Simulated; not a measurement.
# Mg5Dy2, PBEsol +U: a self-consistent calculation at fixed positions

Program: an electronic-structure code (development build), plane waves with its own PAW datasets. The cell is a crystal's, with a point defect. It was generated, and needn't be a real material.

## Input

Lengths are in Å, energies in eV and positions fractional. Keys for the starting density, mixing and convergence are left out.

```yaml
crystal:
  lattice:
    - [-3.523536, 7.077353, 3.525485]
    - [3.513127, -0.013866, 3.542808]
    - [3.524001, 3.551278, -0.024739]
  atoms:
    - { symbol: Mg, position: [0.244219, 0.764792, 0.408974], spin: 0.0 }
    - { symbol: Mg, position: [0.770066, 0.260796, 0.500918], spin: 0.0 }
    - { symbol: Mg, position: [0.079825, 0.250284, 0.371263], spin: 0.0 }
    - { symbol: Mg, position: [0.629735, 0.913089, 0.20336], spin: 0.0 }
    - { symbol: Mg, position: [0.881045, 0.762676, 0.690482], spin: 0.0 }
    - { symbol: Dy, position: [0.018256, 0.950252, 0.035799], spin: 5.0 }
    - { symbol: Dy, position: [0.51782, 0.532742, 0.901924], spin: -5.0 }
  symmetry: { detect: false, time_reversal: true }
kpoints:
  mp_grid: { grid: [3, 4, 5], shift: [0.0, 0.5, 0.5] }
magnetization:
  spin_polarized: true
scf:
  occupations: { method: fermi_dirac }
  lower_state_search: "off"
hamiltonian:
  pseudopotentials: { kind: paw }
  xc: pbesol
  hubbard:
    projectors: all-electron-ortho-atomic
    sites: [{ species: Dy, l: f, u_eff: 5.48 }]
basis:
  ecutwfc: 420
```

## Result

- Free energy: -30548.2874 eV per cell, -4364.0411 eV per atom (its zero depends on the PAW datasets)
- Energy extrapolated to zero smearing: -30548.1917 eV per cell
- Valence electrons: 90
- k-points at the start of the run: 30
- Spin: collinear
- Total spin moment of the cell: about 0.2 μB

Electrons near each atom are the smooth valence density's integral over a sphere (radii in Å: Mg 1.40, Dy 1.40). The spheres may overlap, only waves up to 11 Å⁻¹ are summed, and the values aren't ionic charges. The spin moments are the program's own, from other spheres that don't overlap.

| Atom | Electrons | Spin moment, μB |
|---|---|---|
| Mg 1 | 8.93 | 0.01 |
| Mg 2 | 9.07 | 0.00 |
| Mg 3 | 9.27 | 0.00 |
| Mg 4 | 9.05 | -0.01 |
| Mg 5 | 9.26 | 0.00 |
| Dy 6 | 17.88 | 5.13 |
| Dy 7 | 17.69 | -5.01 |

Long-wave Fourier components of the smooth valence density, as its integral over the cell times exp(-iG·r), in electrons:

| h k l | d, Å | Re | Im |
|---|---|---|---|
| 1 0 0 | 8.158 | 10.2 | 8.60 |
| 1 0 1 | 4.291 | -15.8 | -5.84 |
| 0 1 0 | 4.284 | 7.54 | 12.0 |
| 0 1 1 | 4.246 | -2.03 | -5.98 |
| 0 0 1 | 4.109 | 5.76 | -5.03 |
| 1 -1 0 | 4.092 | 20.7 | 4.04 |
| 2 0 0 | 4.079 | 17.9 | -12.1 |
| 1 1 1 | 4.071 | 7.67 | 10.3 |
| 1 1 0 | 3.551 | 26.1 | -2.11 |
| 2 0 1 | 3.548 | 16.5 | -0.71 |
| 1 -1 -1 | 3.521 | 18.1 | -17.9 |
| 1 0 -1 | 3.258 | 0.35 | 6.24 |
| 2 -1 0 | 3.244 | 4.89 | -8.49 |
| 2 1 1 | 3.240 | -8.44 | -10.1 |

This state isn't known to be the ground state. An open f shell has many self-consistent states, and a run often ends in a higher one.
